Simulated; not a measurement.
# LaAu2, HSE06 with spin-orbit coupling: a self-consistent calculation at fixed positions

Program: an electronic-structure code (development build), plane waves with its own PAW datasets. The cell is a known structure type with other elements put in, then strained and with its atoms displaced. It was generated, and needn't be a real material.

## Input

Lengths are in Å, energies in eV and positions fractional. Keys for the starting density, mixing and convergence are left out.

```yaml
crystal:
  lattice:
    - [2.419188, 4.187572, 0.020134]
    - [-2.38469, 4.167655, 0.010425]
    - [0.006968, 0.012663, 3.415925]
  atoms:
    - { symbol: La, position: [0.986236, 0.013921, 0.024537] }
    - { symbol: Au, position: [0.306483, 0.337725, 0.530113] }
    - { symbol: Au, position: [0.652479, 0.655761, 0.468566] }
kpoints:
  mp_grid: { grid: [3, 3, 3], shift: [0, 0, 0] }
magnetization:
  noncollinear: true
  spin_orbit: true
scf:
  occupations: { method: fermi_dirac, width: 0.0221 }
hamiltonian:
  pseudopotentials: { kind: paw_fr }
  xc: hse06
basis:
  ecutwfc: 420
```

## Result

The hybrid ran on the mesh above. Its free energy and density were then corrected to a 4×4×5 mesh, by adding the change that a PBE run showed between the two meshes.

- Free energy: -32586.6850 eV per cell, -10862.2283 eV per atom (its zero depends on the PAW datasets)
- Valence electrons: 49
- k-points at the start of the run: 14
- Spin: spinor wavefunctions, with every site's spin moment under 0.01 μB

Electrons near each atom are the smooth valence density's integral over a sphere (radii in Å: La 1.40, Au 1.40). The spheres may overlap, only waves up to 11 Å⁻¹ are summed, and the values aren't ionic charges.

| Atom | Electrons |
|---|---|
| La 1 | 8.18 |
| Au 2 | 17.94 |
| Au 3 | 17.94 |

Long-wave Fourier components of the smooth valence density, as its integral over the cell times exp(-iG·r), in electrons:

| h k l | d, Å | Re | Im |
|---|---|---|---|
| 1 0 0 | 4.179 | -7.40 | -1.23 |
| 1 1 0 | 4.177 | -8.14 | -2.17 |
| 0 1 0 | 4.150 | -9.75 | -0.87 |
| 0 0 1 | 3.416 | -20.8 | -0.87 |
| 1 0 1 | 2.654 | 16.0 | 1.52 |
| 1 1 1 | 2.654 | 9.58 | 0.52 |
| 0 1 1 | 2.638 | 17.3 | -0.38 |
| 0 1 -1 | 2.637 | 10.7 | 0.34 |
| 1 0 -1 | 2.636 | 8.83 | 1.47 |
| 1 1 -1 | 2.635 | 16.3 | 2.42 |
| 2 1 0 | 2.418 | 20.3 | 5.31 |
| 1 -1 0 | 2.402 | 20.6 | 2.40 |
| 1 2 0 | 2.401 | 20.5 | 2.90 |
| 2 0 0 | 2.090 | -6.72 | -1.92 |

This state isn't known to be the ground state.
